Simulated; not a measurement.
# Ho2B4C4P, r2SCAN: a self-consistent calculation at fixed positions

Program: an electronic-structure code (development build), plane waves with its own PAW datasets. The cell is a crystal's, with a point defect. It was generated, and needn't be a real material.

## Input

Lengths are in Å, energies in eV and positions fractional. Keys for the starting density, mixing and convergence are left out.

```yaml
crystal:
  lattice:
    - [5.650551, 0.009598, -0.022848]
    - [0.009598, 5.694207, -0.005023]
    - [-0.015126, -0.003325, 3.819567]
  atoms:
    - { symbol: Ho, position: [0.979156, 0.998812, 0.027967] }
    - { symbol: Ho, position: [0.507281, 0.484377, 0.984877] }
    - { symbol: B, position: [0.364588, 0.883666, 0.478289] }
    - { symbol: B, position: [0.12653, 0.366322, 0.477931] }
    - { symbol: B, position: [0.640108, 0.117067, 0.526016] }
    - { symbol: B, position: [0.84824, 0.663847, 0.503879] }
    - { symbol: C, position: [0.155371, 0.691206, 0.51328] }
    - { symbol: C, position: [0.337725, 0.156176, 0.50735] }
    - { symbol: C, position: [0.846998, 0.362267, 0.460888] }
    - { symbol: C, position: [0.650903, 0.827394, 0.517327] }
    - { symbol: P, position: [0.508872, 0.058409, 0.10236] }
kpoints:
  mp_grid: { grid: [3, 3, 5], shift: [0.5, 0.5, 0.5] }
magnetization:
  spin_polarized: false
scf:
  occupations: { method: fermi_dirac }
  lower_state_search: standard
hamiltonian:
  pseudopotentials: { kind: paw }
  xc: r2scan
total_charge: -1
basis:
  ecutwfc: 500
```

## Result

- Free energy: -25034.0393 eV per cell, -2275.8218 eV per atom (its zero depends on the PAW datasets)
- Energy extrapolated to zero smearing: -25033.6972 eV per cell
- Valence electrons: 76
- k-points at the start of the run: 23
- Spin: not polarised

Electrons near each atom are the smooth valence density's integral over a sphere (radii in Å: Ho 1.40, B 1.15, C 1.06, P 1.39). The spheres may overlap, only waves up to 11 Å⁻¹ are summed, and the values aren't ionic charges.

| Atom | Electrons |
|---|---|
| Ho 1 | 19.09 |
| Ho 2 | 19.13 |
| B 3 | 3.88 |
| B 4 | 3.24 |
| B 5 | 3.67 |
| B 6 | 3.59 |
| C 7 | 3.94 |
| C 8 | 4.27 |
| C 9 | 4.01 |
| C 10 | 4.35 |
| P 11 | 5.84 |

Long-wave Fourier components of the smooth valence density, as its integral over the cell times exp(-iG·r), in electrons:

| h k l | d, Å | Re | Im |
|---|---|---|---|
| 0 1 0 | 5.694 | 4.33 | -1.95 |
| 1 0 0 | 5.650 | -3.78 | 3.56 |
| 1 1 0 | 4.018 | 22.0 | 3.40 |
| 1 -1 0 | 4.004 | 22.6 | -2.04 |
| 0 0 1 | 3.820 | 14.5 | -3.03 |
| 1 0 -1 | 3.176 | -2.37 | 5.73 |
| 0 1 -1 | 3.175 | 1.96 | 1.53 |
| 0 1 1 | 3.169 | -0.07 | -7.06 |
| 1 0 1 | 3.153 | -1.54 | -0.68 |
| 0 2 0 | 2.847 | 22.3 | 2.35 |
| 2 0 0 | 2.825 | 22.8 | 1.84 |
| 1 1 -1 | 2.778 | 29.5 | 4.09 |
| 1 -1 -1 | 2.770 | 28.0 | -0.42 |
| 1 1 1 | 2.759 | 28.6 | 3.16 |

This state isn't known to be the ground state.
